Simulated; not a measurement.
# K2NaInF6, a composed functional: a self-consistent calculation at fixed positions

Program: an electronic-structure code (development build), plane waves with its own PAW datasets. The cell is a known structure type with other elements put in, then strained and with its atoms displaced. It was generated, and needn't be a real material.

## Input

Lengths are in Å, energies in eV and positions fractional. Keys for the starting density, mixing and convergence are left out.

```yaml
crystal:
  lattice:
    - [0.003824, 4.173572, 4.154002]
    - [4.142932, 0.013318, 4.144508]
    - [4.167492, 4.188638, -0.011242]
  atoms:
    - { symbol: K, position: [0.202377, 0.266696, 0.233183] }
    - { symbol: K, position: [0.731334, 0.788105, 0.746236] }
    - { symbol: Na, position: [0.492694, 0.512086, 0.503489] }
    - { symbol: In, position: [0.98103, 0.009755, 0.975492] }
    - { symbol: F, position: [0.743665, 0.250086, 0.272378] }
    - { symbol: F, position: [0.209199, 0.763718, 0.266546] }
    - { symbol: F, position: [0.236323, 0.784875, 0.779518] }
    - { symbol: F, position: [0.771983, 0.23651, 0.741539] }
    - { symbol: F, position: [0.214989, 0.229735, 0.766761] }
    - { symbol: F, position: [0.78152, 0.788961, 0.202504] }
kpoints:
  mp_grid: { grid: [4, 4, 4], shift: [0.5, 0.5, 0.0] }
magnetization:
  spin_polarized: false
scf:
  occupations: { method: fermi_dirac }
  lower_state_search: "off"
hamiltonian:
  pseudopotentials: { kind: paw }
  xc: { exchange: rpbe, correlation: vwn5 }
basis:
  ecutwfc: 420
```

## Result

- Free energy: -15214.6262 eV per cell, -1521.4626 eV per atom (its zero depends on the PAW datasets)
- Energy extrapolated to zero smearing: -15214.6262 eV per cell
- Valence electrons: 82
- k-points at the start of the run: 32
- Spin: not polarised

Electrons near each atom are the smooth valence density's integral over a sphere (radii in Å: K 1.40, Na 1.40, In 1.40, F 0.96). The spheres may overlap, only waves up to 11 Å⁻¹ are summed, and the values aren't ionic charges.

| Atom | Electrons |
|---|---|
| K 1 | 7.84 |
| K 2 | 7.84 |
| Na 3 | 8.62 |
| In 4 | 13.28 |
| F 5 | 6.76 |
| F 6 | 6.76 |
| F 7 | 6.90 |
| F 8 | 6.86 |
| F 9 | 6.83 |
| F 10 | 6.91 |

Long-wave Fourier components of the smooth valence density, as its integral over the cell times exp(-iG·r), in electrons:

| h k l | d, Å | Re | Im |
|---|---|---|---|
| 0 0 1 | 4.824 | 4.50 | 1.84 |
| 1 1 1 | 4.807 | 3.62 | 1.89 |
| 1 0 0 | 4.801 | 8.93 | 1.25 |
| 0 1 0 | 4.786 | 8.03 | -0.50 |
| 1 0 1 | 4.174 | 16.8 | -1.07 |
| 1 1 0 | 4.155 | 17.7 | 0.56 |
| 0 1 1 | 4.153 | 17.1 | 5.02 |
| 1 1 2 | 2.954 | 12.8 | 9.30 |
| 0 1 -1 | 2.945 | 13.4 | -2.40 |
| 1 0 -1 | 2.945 | 13.7 | 0.93 |
| 2 1 1 | 2.944 | 12.8 | 2.06 |
| 1 -1 0 | 2.934 | 12.7 | 4.11 |
| 1 2 1 | 2.930 | 14.0 | 3.40 |
| 1 0 2 | 2.521 | 0.07 | 2.52 |

This state isn't known to be the ground state.
